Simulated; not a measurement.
# LaPt, PBE0: a self-consistent calculation at fixed positions

Program: an electronic-structure code (development build), plane waves with its own PAW datasets. The cell is a known structure type with other elements put in, then strained and with its atoms displaced. It was generated, and needn't be a real material.

## Input

Lengths are in Å, energies in eV and positions fractional. Keys for the starting density, mixing and convergence are left out.

```yaml
crystal:
  lattice:
    - [3.633022, 0.070543, -0.056731]
    - [0.070543, 3.587076, 0.003815]
    - [-0.056731, 0.003815, 3.54371]
  atoms:
    - { symbol: La, position: [0.996537, 0.012943, 0.038246] }
    - { symbol: Pt, position: [0.614479, 0.57224, 0.608464] }
kpoints:
  mp_grid: { grid: [3, 3, 3], shift: [0, 0, 0] }
magnetization:
  spin_polarized: false
scf:
  occupations: { method: fermi_dirac, width: 0.0242 }
hamiltonian:
  pseudopotentials: { kind: paw }
  xc: pbe0
basis:
  ecutwfc: 420
```

## Result

The hybrid ran on the mesh above. Its free energy and density were then corrected to a 5×5×5 mesh, by adding the change that a PBE run showed between the two meshes.

- Free energy: -18777.4631 eV per cell, -9388.7316 eV per atom (its zero depends on the PAW datasets)
- Valence electrons: 29
- k-points at the start of the run: 14
- Spin: not polarised

Electrons near each atom are the smooth valence density's integral over a sphere (radii in Å: La 1.40, Pt 1.40). The spheres may overlap, only waves up to 11 Å⁻¹ are summed, and the values aren't ionic charges.

| Atom | Electrons |
|---|---|
| La 1 | 8.40 |
| Pt 2 | 17.19 |

Long-wave Fourier components of the smooth valence density, as its integral over the cell times exp(-iG·r), in electrons:

| h k l | d, Å | Re | Im |
|---|---|---|---|
| 1 0 0 | 3.630 | -4.25 | 8.57 |
| 0 1 0 | 3.585 | -6.16 | 5.16 |
| 0 0 1 | 3.542 | -4.75 | 6.72 |
| 1 1 0 | 2.602 | 6.57 | -8.84 |
| 1 0 -1 | 2.576 | 12.1 | 0.41 |
| 0 1 1 | 2.524 | 6.43 | -9.10 |
| 0 1 -1 | 2.516 | 11.5 | 2.49 |
| 1 -1 0 | 2.502 | 11.4 | -2.08 |
| 1 0 1 | 2.496 | 4.10 | -9.37 |
| 1 1 -1 | 2.118 | -4.37 | 3.60 |
| 1 1 1 | 2.077 | 3.53 | 5.91 |
| 1 -1 -1 | 2.067 | -4.57 | -2.15 |
| 1 -1 1 | 2.021 | -2.24 | 5.00 |
| 2 0 0 | 1.815 | 1.47 | -5.20 |

This state isn't known to be the ground state.
